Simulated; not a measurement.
# BTmRh3, PBE: a self-consistent calculation at fixed positions

Program: an electronic-structure code (development build), plane waves with its own PAW datasets. The cell is strained, with displaced atoms. It was generated, and needn't be a real material.

## Input

Lengths are in Å, energies in eV and positions fractional. Keys for the starting density, mixing and convergence are left out.

```yaml
crystal:
  lattice:
    - [4.226698, 0.059885, 0.016157]
    - [0.059885, 4.309292, -0.057089]
    - [0.016157, -0.057089, 4.128366]
  atoms:
    - { symbol: B, position: [0.493944, 0.524167, 0.516287] }
    - { symbol: Tm, position: [0.019068, 0.948068, 0.011663] }
    - { symbol: Rh, position: [0.995163, 0.56799, 0.504769] }
    - { symbol: Rh, position: [0.483022, 0.036137, 0.501996] }
    - { symbol: Rh, position: [0.500677, 0.478241, 0.931755] }
kpoints:
  mp_grid: { grid: [4, 4, 4], shift: [0.5, 0.0, 0.5] }
magnetization:
  spin_polarized: false
scf:
  occupations: { method: fermi_dirac }
  lower_state_search: "off"
hamiltonian:
  pseudopotentials: { kind: paw }
  xc: pbe
basis:
  ecutwfc: 420
```

## Result

- Free energy: -32277.2464 eV per cell, -6455.4493 eV per atom (its zero depends on the PAW datasets)
- Energy extrapolated to zero smearing: -32276.9782 eV per cell
- Valence electrons: 77
- k-points at the start of the run: 32
- Spin: not polarised

Electrons near each atom are the smooth valence density's integral over a sphere (radii in Å: B 1.15, Tm 1.40, Rh 1.40). The spheres may overlap, only waves up to 11 Å⁻¹ are summed, and the values aren't ionic charges.

| Atom | Electrons |
|---|---|
| B 1 | 3.83 |
| Tm 2 | 21.07 |
| Rh 3 | 16.50 |
| Rh 4 | 16.43 |
| Rh 5 | 16.71 |

Long-wave Fourier components of the smooth valence density, as its integral over the cell times exp(-iG·r), in electrons:

| h k l | d, Å | Re | Im |
|---|---|---|---|
| 0 1 0 | 4.307 | 3.21 | 7.02 |
| 1 0 0 | 4.225 | 3.14 | -3.26 |
| 0 0 1 | 4.127 | 1.96 | 4.96 |
| 1 1 0 | 3.060 | 6.91 | 10.1 |
| 0 1 -1 | 3.021 | 5.03 | 7.41 |
| 1 -1 0 | 2.974 | 6.37 | -16.2 |
| 1 0 1 | 2.965 | 6.96 | -6.54 |
| 1 0 -1 | 2.940 | 7.22 | 4.57 |
| 0 1 1 | 2.940 | 6.64 | -4.29 |
| 1 1 -1 | 2.474 | 37.8 | -2.98 |
| 1 1 1 | 2.442 | 36.6 | 1.96 |
| 1 -1 1 | 2.442 | 35.5 | 2.06 |
| 1 -1 -1 | 2.385 | 34.3 | -2.93 |
| 0 2 0 | 2.153 | 29.2 | 0.45 |

This state isn't known to be the ground state.
